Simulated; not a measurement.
# Mn2Cr4O8, a composed functional: a self-consistent calculation at fixed positions

Program: an electronic-structure code (development build), plane waves with its own PAW datasets. The cell is strained, with displaced atoms. It was generated, and needn't be a real material.

## Input

Lengths are in Å, energies in eV and positions fractional. Keys for the starting density, mixing and convergence are left out.

```yaml
crystal:
  lattice:
    - [-0.007947, 4.018545, 4.024297]
    - [4.004045, -0.053976, 4.070326]
    - [4.143584, 4.204114, -0.193515]
  atoms:
    - { symbol: Mn, position: [0.002235, 0.982118, 0.022067] }
    - { symbol: Mn, position: [0.257213, 0.24834, 0.243997] }
    - { symbol: Cr, position: [0.591509, 0.634672, 0.64054] }
    - { symbol: Cr, position: [0.148282, 0.640167, 0.605293] }
    - { symbol: Cr, position: [0.611276, 0.641786, 0.130596] }
    - { symbol: Cr, position: [0.627356, 0.111802, 0.605807] }
    - { symbol: O, position: [0.401521, 0.386364, 0.415027] }
    - { symbol: O, position: [0.452636, 0.86082, 0.840495] }
    - { symbol: O, position: [0.38955, 0.391198, 0.829902] }
    - { symbol: O, position: [0.843255, 0.428438, 0.907631] }
    - { symbol: O, position: [0.822375, 0.400882, 0.416094] }
    - { symbol: O, position: [0.862823, 0.876126, 0.845743] }
    - { symbol: O, position: [0.397414, 0.824366, 0.396985] }
    - { symbol: O, position: [0.855299, 0.845456, 0.45001] }
kpoints:
  mp_grid: { grid: [4, 4, 4], shift: [0.0, 0.5, 0.5] }
magnetization:
  spin_polarized: false
scf:
  occupations: { method: gaussian, width: 0.0103 }
  lower_state_search: "off"
hamiltonian:
  pseudopotentials: { kind: paw }
  xc: { exchange: r2scan, correlation: pbe }
basis:
  ecutwfc: 500
```

## Result

- Free energy: -25879.5601 eV per cell, -1848.5400 eV per atom (its zero depends on the PAW datasets)
- Energy extrapolated to zero smearing: -25879.5596 eV per cell
- Valence electrons: 134
- k-points at the start of the run: 32
- Spin: not polarised

Electrons near each atom are the smooth valence density's integral over a sphere (radii in Å: Mn 1.40, Cr 1.40, O 0.95). The spheres may overlap, only waves up to 11 Å⁻¹ are summed, and the values aren't ionic charges.

| Atom | Electrons |
|---|---|
| Mn 1 | 14.37 |
| Mn 2 | 14.43 |
| Cr 3 | 15.17 |
| Cr 4 | 15.00 |
| Cr 5 | 14.72 |
| Cr 6 | 15.39 |
| O 7 | 5.92 |
| O 8 | 5.94 |
| O 9 | 5.83 |
| O 10 | 5.77 |
| O 11 | 5.80 |
| O 12 | 5.80 |
| O 13 | 5.95 |
| O 14 | 5.91 |

Long-wave Fourier components of the smooth valence density, as the integral over the cell of the density times exp(-iG·r), in electrons:

| h k l | d, Å | Re | Im |
|---|---|---|---|
| 0 0 1 | 4.956 | -10.4 | 6.78 |
| 0 1 0 | 4.737 | -5.58 | 12.6 |
| 1 0 0 | 4.670 | -13.3 | 6.27 |
| 1 1 1 | 4.658 | -9.94 | -8.50 |
| 1 1 0 | 4.137 | 2.64 | 1.47 |
| 1 0 1 | 4.132 | 2.39 | -1.78 |
| 0 1 1 | 4.074 | -3.05 | -1.00 |
| 0 1 -1 | 3.010 | 21.8 | -1.12 |
| 1 0 -1 | 2.954 | 22.8 | 4.55 |
| 1 1 2 | 2.946 | 21.7 | 0.66 |
| 1 -1 0 | 2.858 | 21.8 | 3.46 |
| 1 2 1 | 2.854 | 22.0 | -3.82 |
| 2 1 1 | 2.844 | 22.6 | 2.63 |
| 1 1 -1 | 2.563 | 17.0 | -22.1 |

This state isn't known to be the ground state. Spin polarisation was switched off, and a magnetic state may lie much lower.
